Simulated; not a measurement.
# Ba3MgTa2O9, a composed functional: a self-consistent calculation at fixed positions

Program: an electronic-structure code (development build), plane waves with its own PAW datasets. The cell is a slab in vacuum. It was generated, and needn't be a real material.

## Input

Lengths are in Å, energies in eV and positions fractional. Keys for the starting density, mixing and convergence are left out.

```yaml
crystal:
  lattice:
    - [6.910942, 0.0, 0.0]
    - [0.030084, -5.610961, 0.0]
    - [0.0, 0.0, 13.942853]
  atoms:
    - { symbol: Ba, position: [0.65716, 0.38381, 0.196475] }
    - { symbol: Ba, position: [0.332559, 0.881823, 0.324078] }
    - { symbol: Ba, position: [0.997851, 0.896342, 0.087207] }
    - { symbol: Mg, position: [0.498287, 0.900208, 0.083628] }
    - { symbol: Ta, position: [0.188019, 0.371986, 0.208131] }
    - { symbol: Ta, position: [0.828356, 0.888277, 0.322044] }
    - { symbol: O, position: [0.017706, 0.633705, 0.260502] }
    - { symbol: O, position: [0.010255, 0.374362, 0.090593] }
    - { symbol: O, position: [0.007778, 0.138362, 0.264482] }
    - { symbol: O, position: [0.339677, 0.133853, 0.157578] }
    - { symbol: O, position: [0.321735, 0.373786, 0.320428] }
    - { symbol: O, position: [0.338763, 0.632849, 0.148852] }
    - { symbol: O, position: [0.668102, 0.860011, 0.212021] }
    - { symbol: O, position: [0.686341, 0.611373, 0.027916] }
    - { symbol: O, position: [0.676047, 0.135785, 0.034612] }
kpoints:
  mp_grid: { grid: [3, 3, 1], shift: [0.5, 0.5, 0.0] }
magnetization:
  spin_polarized: false
scf:
  occupations: { method: fermi_dirac }
  lower_state_search: "off"
hamiltonian:
  pseudopotentials: { kind: paw }
  xc: { exchange: rpbe, correlation: lyp }
basis:
  ecutwfc: 420
```

## Result

- Free energy: -44791.6263 eV per cell, -2986.1084 eV per atom (its zero depends on the PAW datasets)
- Energy extrapolated to zero smearing: -44791.4547 eV per cell
- Valence electrons: 120
- k-points at the start of the run: 5
- Spin: not polarised

Electrons near each atom are the smooth valence density's integral over a sphere (radii in Å: Ba 1.40, Mg 1.40, Ta 1.40, O 0.95). The spheres may overlap, only waves up to 11 Å⁻¹ are summed, and the values aren't ionic charges.

| Atom | Electrons |
|---|---|
| Ba 1 | 7.47 |
| Ba 2 | 7.41 |
| Ba 3 | 7.40 |
| Mg 4 | 9.61 |
| Ta 5 | 12.50 |
| Ta 6 | 11.27 |
| O 7 | 5.72 |
| O 8 | 5.59 |
| O 9 | 5.77 |
| O 10 | 5.86 |
| O 11 | 5.78 |
| O 12 | 5.74 |
| O 13 | 5.72 |
| O 14 | 5.36 |
| O 15 | 5.47 |

Long-wave Fourier components of the smooth valence density, as its integral over the cell times exp(-iG·r), in electrons:

| h k l | d, Å | Re | Im |
|---|---|---|---|
| 0 0 1 | 13.943 | 34.8 | -88.4 |
| 0 0 2 | 6.971 | -30.1 | -27.3 |
| 1 0 0 | 6.911 | 0.66 | -1.28 |
| 1 0 1 | 6.192 | -14.1 | 2.11 |
| 1 0 -1 | 6.192 | 2.09 | 10.3 |
| 0 1 0 | 5.611 | 7.66 | 3.79 |
| 0 1 1 | 5.205 | 0.89 | -5.14 |
| 0 1 -1 | 5.205 | -1.37 | 2.38 |
| 1 0 2 | 4.908 | -11.9 | 20.2 |
| 1 0 -2 | 4.908 | -6.87 | 7.87 |
| 0 0 3 | 4.648 | 4.70 | 0.22 |
| 0 1 2 | 4.371 | -0.60 | 7.48 |
| 0 1 -2 | 4.371 | 8.75 | -0.10 |
| 1 1 0 | 4.367 | -16.0 | 6.36 |

This state isn't known to be the ground state.
